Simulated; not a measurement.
# EuCl2, PBEsol +U with spin-orbit coupling: a self-consistent calculation at fixed positions

Program: an electronic-structure code (development build), plane waves with its own PAW datasets. The cell is a known structure type with other elements put in, at an estimated volume, with no exact symmetry. It was generated, and needn't be a real material.

## Input

Lengths are in Å, energies in eV and positions fractional. Keys for the starting density, mixing and convergence are left out.

```yaml
crystal:
  lattice:
    - [0.0, 3.43501407, 3.43501407]
    - [3.43501407, 0.0, 3.43501407]
    - [3.43501407, 3.43501407, 0.0]
  atoms:
    - { symbol: Eu, position: [0.981557284, 0.023377198, 0.006621465] }
    - { symbol: Cl, position: [0.223819389, 0.299306226, 0.21611375] }
    - { symbol: Cl, position: [0.750790727, 0.773363827, 0.736394974] }
kpoints:
  mp_grid: { grid: [5, 5, 5], shift: [0.0, 0.0, 0.0] }
magnetization:
  noncollinear: true
  spin_orbit: true
scf:
  occupations: { method: fermi_dirac }
hamiltonian:
  pseudopotentials: { kind: paw_fr }
  xc: pbesol
  hubbard:
    projectors: all-electron-ortho-atomic
    sites: [{ species: Eu, l: f, u_eff: 4.81 }]
basis:
  ecutwfc: 420
```

## Result

- Free energy: -10794.7634 eV per cell, -3598.2545 eV per atom (its zero depends on the PAW datasets)
- Energy extrapolated to zero smearing: -10794.6835 eV per cell
- Valence electrons: 31
- k-points at the start of the run: 63
- Spin: spinor wavefunctions, with every site's spin moment under 0.01 μB

Electrons near each atom are the smooth valence density's integral over a sphere (radii in Å: Eu 1.40, Cl 1.28). The spheres may overlap, only waves up to 11 Å⁻¹ are summed, and the values aren't ionic charges.

| Atom | Electrons |
|---|---|
| Eu 1 | 14.72 |
| Cl 2 | 6.24 |
| Cl 3 | 6.24 |

Eigenvalues of the Hubbard occupation matrices (spin and orbital together):

- Eu 1 4f: 0.00 0.00 0.00 0.00 0.01 0.01 0.41 0.41 1.00 1.00 1.00 1.00 1.00 1.00

Long-wave Fourier components of the smooth valence density, as its integral over the cell times exp(-iG·r), in electrons:

| h k l | d, Å | Re | Im |
|---|---|---|---|
| 0 0 1 | 3.966 | 12.4 | -0.40 |
| 0 1 0 | 3.966 | 10.9 | -1.56 |
| 1 0 0 | 3.966 | 12.6 | 1.43 |
| 1 1 1 | 3.966 | 11.2 | -0.86 |
| 0 1 1 | 3.435 | 2.28 | -1.38 |
| 1 0 1 | 3.435 | 2.73 | -1.09 |
| 1 1 0 | 3.435 | 2.54 | 0.92 |
| 0 1 -1 | 2.429 | 12.3 | -2.59 |
| 1 0 -1 | 2.429 | 12.6 | 0.90 |
| 1 1 2 | 2.429 | 12.6 | -0.18 |
| 1 2 1 | 2.429 | 12.4 | -2.80 |
| 1 -1 0 | 2.429 | 12.1 | 3.49 |
| 2 1 1 | 2.429 | 12.6 | 0.73 |
| 0 1 2 | 2.071 | 6.06 | -1.45 |

A later search on this cell and these settings reached a state 2457 meV per atom lower, so the state above isn't the ground state.
